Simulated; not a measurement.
# Ru2TbGe2, LDA: a self-consistent calculation at fixed positions

Program: an electronic-structure code (development build), plane waves with its own PAW datasets. The cell is a known structure type with other elements put in, at an estimated volume. It was generated, and needn't be a real material.

## Input

Lengths are in Å, energies in eV and positions fractional. Keys for the starting density, mixing and convergence are left out.

```yaml
crystal:
  lattice:
    - [0.0, 4.220138, 0.0]
    - [4.220138, 0.0, 0.0]
    - [2.110069, 2.110069, -4.866245]
  atoms:
    - { symbol: Ru, position: [0.75, 0.25, 0.5] }
    - { symbol: Ru, position: [0.25, 0.75, 0.5] }
    - { symbol: Tb, position: [0.0, 0.0, 0.0] }
    - { symbol: Ge, position: [0.371, 0.371, 0.258] }
    - { symbol: Ge, position: [0.629, 0.629, 0.742] }
kpoints:
  mp_grid: { grid: [5, 5, 4], shift: [0.5, 0.5, 0.0] }
magnetization:
  spin_polarized: false
scf:
  occupations: { method: fermi_dirac }
  lower_state_search: "off"
hamiltonian:
  pseudopotentials: { kind: paw }
  xc: lda
basis:
  ecutwfc: 420
```

## Result

- Free energy: -29680.1911 eV per cell, -5936.0382 eV per atom (its zero depends on the PAW datasets)
- Energy extrapolated to zero smearing: -29679.7390 eV per cell
- Valence electrons: 79
- k-points at the start of the run: 33
- Spin: not polarised

Electrons near each atom are the smooth valence density's integral over a sphere (radii in Å: Ru 1.40, Tb 1.40, Ge 1.40). The spheres may overlap, only waves up to 11 Å⁻¹ are summed, and the values aren't ionic charges.

| Atom | Electrons |
|---|---|
| Ru 1 | 15.44 |
| Ru 2 | 15.44 |
| Tb 3 | 16.85 |
| Ge 4 | 13.60 |
| Ge 5 | 13.60 |

Long-wave Fourier components of the smooth valence density, as its integral over the cell times exp(-iG·r), in electrons:

| h k l | d, Å | Re | Im |
|---|---|---|---|
| 0 0 1 | 4.866 | -12.2 | 0.00 |
| 0 1 0 | 3.872 | -1.39 | 0.00 |
| 0 1 1 | 3.872 | -1.39 | 0.00 |
| 1 0 0 | 3.872 | -1.39 | 0.00 |
| 1 0 1 | 3.872 | -1.39 | 0.00 |
| 1 1 1 | 2.984 | 11.6 | 0.00 |
| 1 -1 0 | 2.984 | 11.6 | 0.00 |
| 0 1 2 | 2.572 | 23.6 | 0.00 |
| 0 1 -1 | 2.572 | 23.6 | 0.00 |
| 1 0 2 | 2.572 | 23.6 | 0.00 |
| 1 0 -1 | 2.572 | 23.6 | 0.00 |
| 1 1 0 | 2.544 | 25.5 | 0.00 |
| 1 1 2 | 2.544 | 25.5 | 0.00 |
| 1 -1 1 | 2.544 | 25.5 | 0.00 |

This state isn't known to be the ground state.
